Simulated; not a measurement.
# Sr2GaTaO6, PBE with spin-orbit coupling: a self-consistent calculation at fixed positions

Program: an electronic-structure code (development build), plane waves with its own PAW datasets. The cell is strained, with displaced atoms. It was generated, and needn't be a real material.

## Input

Lengths are in Å, energies in eV and positions fractional. Keys for the starting density, mixing and convergence are left out.

```yaml
crystal:
  lattice:
    - [-0.031189, 5.553451, -0.059002]
    - [5.598949, -0.031189, -0.062653]
    - [2.828239, 2.802905, -3.969814]
  atoms:
    - { symbol: Sr, position: [0.750057, 0.26316, 0.49749] }
    - { symbol: Sr, position: [0.220812, 0.760359, 0.515042] }
    - { symbol: Ga, position: [0.978591, 0.000569, 0.015698] }
    - { symbol: Ta, position: [0.502883, 0.502235, 0.987372] }
    - { symbol: O, position: [0.243971, 0.268771, 0.472141] }
    - { symbol: O, position: [0.721805, 0.741832, 0.493762] }
    - { symbol: O, position: [0.213158, 0.283822, 0.990464] }
    - { symbol: O, position: [0.258972, 0.75612, 0.016766] }
    - { symbol: O, position: [0.743384, 0.693178, 0.016111] }
    - { symbol: O, position: [0.718084, 0.226285, 0.012191] }
kpoints:
  mp_grid: { grid: [4, 4, 5], shift: [0.5, 0.0, 0.0] }
magnetization:
  noncollinear: true
  spin_orbit: true
scf:
  occupations: { method: fermi_dirac, width: 0.0643 }
hamiltonian:
  pseudopotentials: { kind: paw_fr }
  xc: pbe
basis:
  ecutwfc: 420
```

## Result

- Free energy: -24243.7739 eV per cell, -2424.3774 eV per atom (its zero depends on the PAW datasets)
- Energy extrapolated to zero smearing: -24243.7739 eV per cell
- Valence electrons: 82
- k-points at the start of the run: 40
- Spin: spinor wavefunctions, with every site's spin moment under 0.01 μB

Electrons near each atom are the smooth valence density's integral over a sphere (radii in Å: Sr 1.40, Ga 1.40, Ta 1.40, O 0.95). The spheres may overlap, only waves up to 11 Å⁻¹ are summed, and the values aren't ionic charges.

| Atom | Electrons |
|---|---|
| Sr 1 | 8.07 |
| Sr 2 | 8.07 |
| Ga 3 | 12.84 |
| Ta 4 | 12.54 |
| O 5 | 5.79 |
| O 6 | 5.82 |
| O 7 | 5.78 |
| O 8 | 5.75 |
| O 9 | 5.85 |
| O 10 | 5.80 |

Long-wave Fourier components of the smooth valence density, as its integral over the cell times exp(-iG·r), in electrons:

| h k l | d, Å | Re | Im |
|---|---|---|---|
| 0 1 1 | 4.601 | -0.03 | -1.74 |
| 1 0 1 | 4.573 | 1.36 | 0.01 |
| 0 1 0 | 4.503 | -1.53 | -0.07 |
| 1 0 0 | 4.481 | 1.57 | 1.56 |
| 1 -1 0 | 3.965 | 15.9 | 1.25 |
| 1 1 1 | 3.919 | 16.3 | 1.28 |
| 0 0 1 | 3.908 | 16.6 | -2.12 |
| 1 1 2 | 2.811 | 14.6 | -4.78 |
| 0 2 1 | 2.799 | 15.4 | -2.97 |
| 1 -1 -1 | 2.784 | 13.5 | 2.72 |
| 1 -1 1 | 2.782 | 13.7 | 0.70 |
| 2 0 1 | 2.776 | 14.5 | 3.10 |
| 1 1 0 | 2.725 | 14.0 | -0.26 |
| 1 -2 -1 | 2.398 | -0.80 | 2.42 |

This state isn't known to be the ground state.
